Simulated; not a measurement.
# U2B2N2, RPBE +U: a self-consistent calculation at fixed positions

Program: an electronic-structure code (development build), plane waves with its own PAW datasets. The cell matches entry 1511244 of the Crystallography Open Database, at 1.033 times its volume per atom.

## Input

Lengths are in Å, energies in eV and positions fractional. Keys for the starting density, mixing and convergence are left out.

```yaml
crystal:
  lattice:
    - [1.81180062, 5.97715808, 0.0]
    - [1.81180062, -5.97715808, 0.0]
    - [0.0, 0.0, -3.36111225]
  atoms:
    - { symbol: U, position: [0.1386, 0.8614, 0.75], spin: 2, spin_axis: [-0.9382, -0.00203, -0.34608] }
    - { symbol: U, position: [0.8614, 0.1386, 0.25], spin: 2, spin_axis: [-0.12839, 0.67642, -0.72524] }
    - { symbol: B, position: [0.4624, 0.5376, 0.75] }
    - { symbol: B, position: [0.5376, 0.4624, 0.25] }
    - { symbol: "N", position: [0.3357, 0.6643, 0.75] }
    - { symbol: "N", position: [0.6643, 0.3357, 0.25] }
kpoints:
  mp_grid: { grid: [5, 5, 5], shift: [0.5, 0.5, 0.5] }
magnetization:
  noncollinear: true
  spin_orbit: false
scf:
  occupations: { method: fermi_dirac }
hamiltonian:
  pseudopotentials: { kind: paw }
  xc: rpbe
  hubbard:
    projectors: all-electron-ortho-atomic
    sites: [{ species: U, l: f, u_eff: 5.33 }]
basis:
  ecutwfc: 420
```

## Result

- Free energy: -29304.4919 eV per cell, -4884.0820 eV per atom (its zero depends on the PAW datasets)
- Energy extrapolated to zero smearing: -29304.4739 eV per cell
- Valence electrons: 44
- k-points at the start of the run: 125
- Spin: spinor wavefunctions
- Total spin moment of the cell: about (-2.8, 1.7, -2.8) μB

Electrons near each atom are the smooth valence density's integral over a sphere (radii in Å: U 1.40, B 1.15, N 1.02). The spheres may overlap, only waves up to 11 Å⁻¹ are summed, and the values aren't ionic charges. The spin moments are the program's own, under a smooth weight round each atom that overlaps its neighbours', so an atom can show some of a neighbour's spin and they needn't add up to the total.

| Atom | Electrons | Spin moment (x, y, z), μB |
|---|---|---|
| U 1 | 11.01 | -1.14, 0.69, -1.11 |
| U 2 | 11.01 | -1.09, 0.72, -1.13 |
| B 3 | 3.46 | -0.02, 0.01, -0.02 |
| B 4 | 3.46 | -0.02, 0.01, -0.02 |
| N 5 | 5.15 | -0.04, 0.02, -0.04 |
| N 6 | 5.15 | -0.04, 0.02, -0.04 |

Eigenvalues of the Hubbard occupation matrices (spin and orbital together):

- U 1 5f: 0.02 0.02 0.03 0.04 0.04 0.04 0.05 0.05 0.06 0.07 0.07 0.09 0.98 0.98
- U 2 5f: 0.02 0.02 0.03 0.04 0.04 0.04 0.05 0.05 0.06 0.07 0.07 0.09 0.98 0.98

Long-wave Fourier components of the smooth valence density, as the integral over the cell of the density times exp(-iG·r), in electrons:

| h k l | d, Å | Re | Im |
|---|---|---|---|
| 1 -1 0 | 5.977 | -3.48 | 0.00 |
| 0 1 0 | 3.468 | 1.64 | 0.00 |
| 1 0 0 | 3.468 | 1.64 | 0.00 |
| 2 -2 0 | 2.989 | -12.1 | 0.00 |
| 1 -1 1 | 2.930 | 3.19 | 0.00 |
| 1 -1 -1 | 2.930 | -3.19 | 0.00 |
| 1 -2 0 | 2.681 | -3.16 | 0.00 |
| 2 -1 0 | 2.681 | -3.16 | 0.00 |
| 0 1 1 | 2.413 | -10.5 | 0.00 |
| 0 1 -1 | 2.413 | 10.5 | 0.00 |
| 1 0 1 | 2.413 | 10.5 | 0.00 |
| 1 0 -1 | 2.413 | -10.5 | 0.00 |
| 2 -2 1 | 2.233 | 1.15 | 0.00 |
| 2 -2 -1 | 2.233 | -1.15 | 0.00 |

This state isn't known to be the ground state. An open f shell has many self-consistent states, and a run often ends in a higher one.
